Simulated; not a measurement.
# Sc3CrC4, PBE: a self-consistent calculation at fixed positions

Program: an electronic-structure code (development build), plane waves with its own PAW datasets. The cell is a known structure type with other elements put in, then strained and with its atoms displaced. It was generated, and needn't be a real material.

## Input

Lengths are in Å, energies in eV and positions fractional. Keys for the starting density, mixing and convergence are left out.

```yaml
crystal:
  lattice:
    - [0.080732, 4.646808, -0.073673]
    - [3.312746, 0.059964, -0.002333]
    - [1.701072, 2.455005, -6.011794]
  atoms:
    - { symbol: Sc, position: [0.503575, 0.006847, 0.993998] }
    - { symbol: Sc, position: [0.187989, 0.194592, 0.619109] }
    - { symbol: Sc, position: [0.816088, 0.817568, 0.386877] }
    - { symbol: Cr, position: [0.001958, 0.512342, 0.000118] }
    - { symbol: C, position: [0.534479, 0.384512, 0.24947] }
    - { symbol: C, position: [0.22025, 0.355784, 0.25993] }
    - { symbol: C, position: [0.484847, 0.61202, 0.732781] }
    - { symbol: C, position: [0.788357, 0.628606, 0.751435] }
kpoints:
  mp_grid: { grid: [4, 6, 3], shift: [0.0, 0.5, 0.0] }
magnetization:
  spin_polarized: false
scf:
  occupations: { method: fermi_dirac }
  lower_state_search: "off"
hamiltonian:
  pseudopotentials: { kind: paw }
  xc: pbe
basis:
  ecutwfc: 420
```

## Result

- Free energy: -10791.6802 eV per cell, -1348.9600 eV per atom (its zero depends on the PAW datasets)
- Energy extrapolated to zero smearing: -10791.5979 eV per cell
- Valence electrons: 63
- k-points at the start of the run: 36
- Spin: not polarised

Electrons near each atom are the smooth valence density's integral over a sphere (radii in Å: Sc 1.40, Cr 1.40, C 1.06). The spheres may overlap, only waves up to 11 Å⁻¹ are summed, and the values aren't ionic charges.

| Atom | Electrons |
|---|---|
| Sc 1 | 10.04 |
| Sc 2 | 9.90 |
| Sc 3 | 9.91 |
| Cr 4 | 13.64 |
| C 5 | 4.10 |
| C 6 | 4.11 |
| C 7 | 4.08 |
| C 8 | 4.11 |

Long-wave Fourier components of the smooth valence density, as its integral over the cell times exp(-iG·r), in electrons:

| h k l | d, Å | Re | Im |
|---|---|---|---|
| 0 0 1 | 5.971 | 7.42 | 0.60 |
| 1 0 1 | 4.376 | 3.70 | -0.06 |
| 1 0 0 | 4.280 | 4.86 | 0.30 |
| 0 1 1 | 3.191 | -5.28 | 0.19 |
| 0 1 0 | 3.190 | -5.03 | 0.06 |
| 1 0 2 | 3.072 | -4.37 | 0.45 |
| 0 0 2 | 2.986 | 7.81 | 0.22 |
| 1 0 -1 | 2.974 | -4.37 | 0.34 |
| 1 1 1 | 2.742 | 1.35 | 0.10 |
| 1 -1 0 | 2.652 | 2.36 | -0.78 |
| 0 1 2 | 2.546 | -6.40 | 1.90 |
| 0 1 -1 | 2.545 | -6.82 | 0.52 |
| 1 1 2 | 2.511 | -22.2 | 1.05 |
| 1 1 0 | 2.473 | -21.0 | 1.20 |

This state isn't known to be the ground state.
